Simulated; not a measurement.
# O6TiRuB2, PBE +U: a self-consistent calculation at fixed positions

Program: an electronic-structure code (development build), plane waves with its own PAW datasets. The cell is a crystal's, with a point defect. It was generated, and needn't be a real material.

## Input

Lengths are in Å, energies in eV and positions fractional. Keys for the starting density, mixing and convergence are left out.

```yaml
crystal:
  lattice:
    - [2.307667, 4.118649, 0.062127]
    - [-2.359844, 4.148773, 0.044835]
    - [0.035835, -2.689941, 4.939293]
  atoms:
    - { symbol: O, position: [0.919994, 0.261254, 0.748315] }
    - { symbol: O, position: [0.529648, 0.955886, 0.75618] }
    - { symbol: O, position: [0.221836, 0.558919, 0.731872] }
    - { symbol: O, position: [0.040373, 0.794261, 0.247488] }
    - { symbol: O, position: [0.429937, 0.029227, 0.243333] }
    - { symbol: O, position: [0.761389, 0.478794, 0.261266] }
    - { symbol: Ti, position: [0.9994, 0.996749, 0.981841], spin: 1.0 }
    - { symbol: Ru, position: [0.508582, 0.484495, 0.501443], spin: 2.0 }
    - { symbol: B, position: [0.262846, 0.246543, 0.733214] }
    - { symbol: B, position: [0.741929, 0.771294, 0.263924] }
kpoints:
  mp_grid: { grid: [5, 5, 4], shift: [0.5, 0.0, 0.0] }
magnetization:
  spin_polarized: true
scf:
  occupations: { method: fermi_dirac, width: 0.0114 }
  lower_state_search: "off"
hamiltonian:
  pseudopotentials: { kind: paw }
  xc: pbe
  hubbard:
    projectors: atomic
    sites:
      - { species: Ru, l: d, u_eff: 0.56 }
      - { species: Ti, l: d, u_eff: 1.38 }
basis:
  ecutwfc: 420
```

## Result

- Free energy: -12097.4857 eV per cell, -1209.7486 eV per atom (its zero depends on the PAW datasets)
- Energy extrapolated to zero smearing: -12097.4857 eV per cell
- Valence electrons: 70
- k-points at the start of the run: 51
- Spin: collinear, with every site's spin moment under 0.01 μB

Electrons near each atom are the smooth valence density's integral over a sphere (radii in Å: O 0.95, Ti 1.40, Ru 1.40, B 1.15). The spheres may overlap, only waves up to 11 Å⁻¹ are summed, and the values aren't ionic charges.

| Atom | Electrons |
|---|---|
| O 1 | 5.79 |
| O 2 | 5.92 |
| O 3 | 5.89 |
| O 4 | 5.78 |
| O 5 | 5.91 |
| O 6 | 5.89 |
| Ti 7 | 11.33 |
| Ru 8 | 15.34 |
| B 9 | 4.71 |
| B 10 | 5.13 |

Long-wave Fourier components of the smooth valence density, as its integral over the cell times exp(-iG·r), in electrons:

| h k l | d, Å | Re | Im |
|---|---|---|---|
| 0 0 1 | 4.974 | -4.50 | 1.06 |
| 1 1 -1 | 3.956 | -1.56 | -1.65 |
| 0 1 0 | 3.948 | -1.70 | 0.49 |
| 1 0 0 | 3.920 | -2.27 | 0.71 |
| 1 1 0 | 3.656 | 12.4 | -1.16 |
| 0 1 -1 | 3.575 | 12.3 | 2.07 |
| 1 0 -1 | 3.525 | 12.4 | -0.85 |
| 1 0 1 | 2.768 | 19.9 | 0.01 |
| 0 1 1 | 2.764 | 22.8 | 0.34 |
| 1 1 -2 | 2.733 | 19.0 | 1.05 |
| 0 0 2 | 2.487 | -11.0 | 0.63 |
| 1 1 1 | 2.450 | -3.62 | 0.51 |
| 0 1 -2 | 2.403 | -3.00 | -3.35 |
| 1 2 -1 | 2.386 | 2.78 | 2.63 |

This state isn't known to be the ground state.
